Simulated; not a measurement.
# Y2Zn6, a composed functional: a self-consistent calculation at fixed positions

Program: an electronic-structure code (development build), plane waves with its own PAW datasets. The cell is a known structure type with other elements put in, then strained and with its atoms displaced. It was generated, and needn't be a real material.

## Input

Lengths are in Å, energies in eV and positions fractional. Keys for the starting density, mixing and convergence are left out.

```yaml
crystal:
  lattice:
    - [2.846898, 4.850925, -0.024371]
    - [-2.964504, 4.918824, -0.000731]
    - [-0.0176, -0.01079, 4.443394]
  atoms:
    - { symbol: "Y", position: [0.340659, 0.291291, 0.260245] }
    - { symbol: "Y", position: [0.664663, 0.652533, 0.761528] }
    - { symbol: Zn, position: [0.844354, 0.811683, 0.265902] }
    - { symbol: Zn, position: [0.158837, 0.655969, 0.751531] }
    - { symbol: Zn, position: [0.322095, 0.85716, 0.246971] }
    - { symbol: Zn, position: [0.189437, 0.151875, 0.753309] }
    - { symbol: Zn, position: [0.851434, 0.342468, 0.219573] }
    - { symbol: Zn, position: [0.675451, 0.170024, 0.753781] }
kpoints:
  mp_grid: { grid: [2, 2, 3], shift: [0, 0, 0] }
magnetization:
  spin_polarized: false
scf:
  occupations: { method: fermi_dirac }
hamiltonian:
  pseudopotentials: { kind: paw }
  xc:
    exchange: pbe
    correlation: pbe
    exx: { coeff: 0.137, omega: 0.301 }
basis:
  ecutwfc: 420
```

## Result

The hybrid ran on the mesh above. Its free energy and density were then corrected to a 4×4×4 mesh, by adding the change that a PBE run showed between the two meshes.

- Free energy: -27613.7891 eV per cell, -3451.7236 eV per atom (its zero depends on the PAW datasets)
- Valence electrons: 94
- k-points at the start of the run: 8
- Spin: not polarised

Electrons near each atom are the smooth valence density's integral over a sphere (radii in Å: Y 1.40, Zn 1.40). The spheres may overlap, only waves up to 11 Å⁻¹ are summed, and the values aren't ionic charges.

| Atom | Electrons |
|---|---|
| Y 1 | 9.28 |
| Y 2 | 9.23 |
| Zn 3 | 11.46 |
| Zn 4 | 11.41 |
| Zn 5 | 11.50 |
| Zn 6 | 11.55 |
| Zn 7 | 11.59 |
| Zn 8 | 11.43 |

Long-wave Fourier components of the smooth valence density, as its integral over the cell times exp(-iG·r), in electrons:

| h k l | d, Å | Re | Im |
|---|---|---|---|
| 0 1 0 | 5.046 | 3.10 | -1.13 |
| 1 0 0 | 4.942 | 3.65 | -1.34 |
| 1 1 0 | 4.884 | -2.24 | -2.53 |
| 0 0 1 | 4.443 | 1.71 | 0.21 |
| 0 1 1 | 3.342 | 3.83 | -3.18 |
| 0 1 -1 | 3.328 | -6.19 | -0.15 |
| 1 0 -1 | 3.320 | -3.71 | 3.09 |
| 1 1 -1 | 3.295 | 8.56 | -6.43 |
| 1 0 1 | 3.289 | 4.63 | -0.86 |
| 1 1 1 | 3.278 | -6.00 | 0.31 |
| 1 -1 0 | 2.905 | -6.98 | -6.50 |
| 1 2 0 | 2.869 | -7.00 | -1.10 |
| 2 1 0 | 2.812 | -6.98 | 3.18 |
| 0 2 0 | 2.523 | -24.5 | -2.72 |

This state isn't known to be the ground state.
